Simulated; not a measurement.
# Ca2Ge2, PBE0: a self-consistent calculation at fixed positions

Program: an electronic-structure code (development build), plane waves with its own PAW datasets. The cell is a known structure type with other elements put in, then strained and with its atoms displaced. It was generated, and needn't be a real material.

## Input

Lengths are in Å, energies in eV and positions fractional. Keys for the starting density, mixing and convergence are left out.

```yaml
crystal:
  lattice:
    - [4.617763, 0.007367, 0.014046]
    - [2.300242, -5.387952, -0.015641]
    - [-0.011749, -0.016163, -3.837061]
  atoms:
    - { symbol: Ca, position: [0.359216, 0.274948, 0.773212] }
    - { symbol: Ca, position: [0.664914, 0.706465, 0.241346] }
    - { symbol: Ge, position: [0.036733, 0.894294, 0.760208] }
    - { symbol: Ge, position: [0.96201, 0.132178, 0.187447] }
kpoints:
  mp_grid: { grid: [3, 2, 3], shift: [0, 0, 0] }
magnetization:
  spin_polarized: false
scf:
  occupations: { method: fermi_dirac, width: 0.0305 }
hamiltonian:
  pseudopotentials: { kind: paw }
  xc: pbe0
basis:
  ecutwfc: 420
```

## Result

The hybrid ran on the mesh above. Its free energy and density were then corrected to a 4×4×5 mesh, by adding the change that a PBE run showed between the two meshes.

- Free energy: -12228.8028 eV per cell, -3057.2007 eV per atom (its zero depends on the PAW datasets)
- Valence electrons: 48
- k-points at the start of the run: 10
- Spin: not polarised

Electrons near each atom are the smooth valence density's integral over a sphere (radii in Å: Ca 1.40, Ge 1.40). The spheres may overlap, only waves up to 11 Å⁻¹ are summed, and the values aren't ionic charges.

| Atom | Electrons |
|---|---|
| Ca 1 | 8.50 |
| Ca 2 | 8.44 |
| Ge 3 | 13.36 |
| Ge 4 | 13.39 |

Long-wave Fourier components of the smooth valence density, as its integral over the cell times exp(-iG·r), in electrons:

| h k l | d, Å | Re | Im |
|---|---|---|---|
| 0 1 0 | 5.391 | 14.6 | -1.72 |
| 1 0 0 | 4.250 | 14.1 | 0.70 |
| 1 1 0 | 4.240 | 10.2 | -1.40 |
| 0 0 1 | 3.837 | 6.29 | 0.77 |
| 0 1 1 | 3.139 | 0.88 | -0.69 |
| 0 1 -1 | 3.114 | 4.78 | -5.29 |
| 1 0 -1 | 2.861 | -9.47 | 0.32 |
| 1 1 -1 | 2.848 | 19.6 | -2.92 |
| 1 1 1 | 2.842 | -13.8 | 0.08 |
| 1 -1 0 | 2.841 | 20.1 | -0.42 |
| 1 0 1 | 2.835 | 16.3 | 0.45 |
| 1 2 0 | 2.832 | 14.7 | -0.53 |
| 0 2 0 | 2.696 | -8.08 | -1.29 |
| 2 1 0 | 2.309 | 23.9 | -1.96 |

This state isn't known to be the ground state.
